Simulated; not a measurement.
# ReBa2O6Ca, PBE: a self-consistent calculation at fixed positions

Program: an electronic-structure code (development build), plane waves with its own PAW datasets. The cell is a slab in vacuum. It was generated, and needn't be a real material.

## Input

Lengths are in Å, energies in eV and positions fractional. Keys for the starting density, mixing and convergence are left out.

```yaml
crystal:
  lattice:
    - [5.865837, 0.0, 0.0]
    - [2.362834, -9.926715, 0.0]
    - [0.0, 0.0, 19.12632114]
  atoms:
    - { symbol: Re, position: [0.032588, 0.044968, 0.44441375] }
    - { symbol: Ba, position: [0.494805, 0.135619, 0.55275054] }
    - { symbol: Ba, position: [0.848522, 0.411385, 0.48306649] }
    - { symbol: O, position: [0.461077, 0.644833, 0.55155877] }
    - { symbol: O, position: [0.982188, 0.628949, 0.55558626] }
    - { symbol: O, position: [0.901874, 0.907374, 0.48141615] }
    - { symbol: O, position: [0.356432, 0.932947, 0.4766848] }
    - { symbol: O, position: [0.345081, 0.421794, 0.49195383] }
    - { symbol: O, position: [0.004289, 0.128199, 0.54107548] }
    - { symbol: Ca, position: [0.693193, 0.773241, 0.51492483] }
  symmetry: { detect: false, time_reversal: true }
kpoints:
  mp_grid: { grid: [3, 2, 1], shift: [0.0, 0.5, 0.0] }
magnetization:
  spin_polarized: true
scf:
  occupations: { method: fermi_dirac }
  lower_state_search: "off"
hamiltonian:
  pseudopotentials: { kind: paw }
  xc: pbe
efield:
  axis: 3
  dipole_correction: true
  amplitude: 0.152
basis:
  ecutwfc: 420
```

## Result

- Free energy: -27980.7690 eV per cell, -2798.0769 eV per atom (its zero depends on the PAW datasets)
- Energy extrapolated to zero smearing: -27980.6795 eV per cell
- Valence electrons: 81
- k-points at the start of the run: 3
- Spin: collinear
- Total spin moment of the cell: about -1.0 μB

Electrons near each atom are the smooth valence density's integral over a sphere (radii in Å: Re 1.40, Ba 1.40, O 0.95, Ca 1.40). The spheres may overlap, only waves up to 11 Å⁻¹ are summed, and the values aren't ionic charges. The spin moments are the program's own, from other spheres that don't overlap.

| Atom | Electrons | Spin moment, μB |
|---|---|---|
| Re 1 | 13.55 | -1.07 |
| Ba 2 | 7.30 | -0.02 |
| Ba 3 | 7.30 | -0.03 |
| O 4 | 5.29 | 0.98 |
| O 5 | 5.36 | 0.74 |
| O 6 | 5.62 | -0.11 |
| O 7 | 5.51 | -0.13 |
| O 8 | 5.32 | 0.62 |
| O 9 | 5.53 | -0.14 |
| Ca 10 | 8.78 | 0.00 |

Long-wave Fourier components of the smooth valence density, as the integral over the cell of the density times exp(-iG·r), in electrons:

| h k l | d, Å | Re | Im |
|---|---|---|---|
| 0 0 1 | 19.126 | -77.3 | 1.58 |
| 0 1 0 | 9.927 | 14.3 | 1.87 |
| 0 0 2 | 9.563 | 67.0 | -2.92 |
| 0 1 1 | 8.811 | -15.4 | -6.85 |
| 0 1 -1 | 8.811 | -11.2 | 2.56 |
| 0 1 2 | 6.887 | 14.3 | 11.3 |
| 0 1 -2 | 6.887 | 6.82 | -5.69 |
| 0 0 3 | 6.375 | -52.5 | 3.74 |
| 1 0 0 | 5.706 | 10.1 | 3.32 |
| 1 1 0 | 5.532 | 3.32 | -7.58 |
| 1 0 1 | 5.468 | -10.4 | -8.30 |
| 1 0 -1 | 5.468 | -8.26 | 1.52 |
| 0 1 3 | 5.364 | -11.7 | -14.4 |
| 0 1 -3 | 5.364 | -2.10 | 7.23 |

This state isn't known to be the ground state.
